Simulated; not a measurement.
# NTa8, PBE: a self-consistent calculation at fixed positions

Program: an electronic-structure code (development build), plane waves with its own PAW datasets. The system is an isolated atom, molecule or cluster in a periodic box.

## Input

Lengths are in Å, energies in eV and positions fractional. Keys for the starting density, mixing and convergence are left out.

```yaml
crystal:
  lattice:
    - [11.523941, 0.0, 0.0]
    - [0.0, 11.119066, 0.0]
    - [0.0, 0.0, 13.09326]
  atoms:
    - { symbol: "N", position: [0.519926697, 0.483311244, 0.557835152], spin: 0.1111 }
    - { symbol: Ta, position: [0.619524949, 0.350215532, 0.642933318], spin: 0.1111 }
    - { symbol: Ta, position: [0.667798893, 0.470791386, 0.453383695], spin: 0.1111 }
    - { symbol: Ta, position: [0.491203245, 0.552182495, 0.713137179], spin: 0.1111 }
    - { symbol: Ta, position: [0.534309538, 0.67557932, 0.524870342], spin: 0.1111 }
    - { symbol: Ta, position: [0.332201107, 0.520367141, 0.54171351], spin: 0.1111 }
    - { symbol: Ta, position: [0.464080329, 0.32442068, 0.472173301], spin: 0.1111 }
    - { symbol: Ta, position: [0.383582602, 0.640284413, 0.353016382], spin: 0.1111 }
    - { symbol: Ta, position: [0.511825755, 0.44412256, 0.286862821], spin: 0.1111 }
kpoints:
  mp_grid: { grid: [1, 1, 1], shift: [0.0, 0.0, 0.0] }
magnetization:
  spin_polarized: true
scf:
  occupations: { method: gaussian, width: 0.0877 }
hamiltonian:
  pseudopotentials: { kind: paw }
  xc: pbe
basis:
  ecutwfc: 420
```

## Result

- Free energy: -79813.9943 eV per cell, -8868.2216 eV per atom (its zero depends on the PAW datasets)
- Energy extrapolated to zero smearing: -79813.9660 eV per cell
- Valence electrons: 109
- k-points at the start of the run: 1
- Spin: collinear
- Total spin moment of the cell: about 1.0 μB

Electrons near each atom are the smooth valence density's integral over a sphere (radii in Å: N 1.02, Ta 1.40). The spheres may overlap, only waves up to 11 Å⁻¹ are summed, and the values aren't ionic charges. The spin moments are the program's own, from other spheres that don't overlap.

| Atom | Electrons | Spin moment, μB |
|---|---|---|
| N 1 | 5.03 | -0.01 |
| Ta 2 | 11.06 | 0.22 |
| Ta 3 | 11.09 | 0.03 |
| Ta 4 | 11.04 | -0.03 |
| Ta 5 | 11.07 | 0.00 |
| Ta 6 | 11.08 | 0.00 |
| Ta 7 | 11.12 | 0.05 |
| Ta 8 | 11.00 | -0.45 |
| Ta 9 | 11.03 | 0.56 |

Long-wave Fourier components of the smooth valence density, as its integral over the cell times exp(-iG·r), in electrons:

| h k l | d, Å | Re | Im |
|---|---|---|---|
| 0 0 1 | 13.093 | -74.2 | 0.96 |
| 1 0 0 | 11.524 | -83.8 | 0.89 |
| 0 1 0 | 11.119 | -78.3 | -1.91 |
| 1 0 1 | 8.651 | 48.3 | -1.69 |
| 1 0 -1 | 8.651 | 61.2 | 0.37 |
| 0 1 1 | 8.475 | 54.1 | 0.73 |
| 0 1 -1 | 8.475 | 48.7 | 2.32 |
| 1 1 0 | 8.002 | 70.3 | 0.85 |
| 1 -1 0 | 8.002 | 47.6 | -1.66 |
| 1 1 1 | 6.828 | -40.3 | 0.29 |
| 1 1 -1 | 6.828 | -44.0 | -1.60 |
| 1 -1 1 | 6.828 | -28.6 | 2.31 |
| 1 -1 -1 | 6.828 | -31.0 | 0.32 |
| 0 0 2 | 6.547 | 17.8 | -2.18 |

This state isn't known to be the ground state.
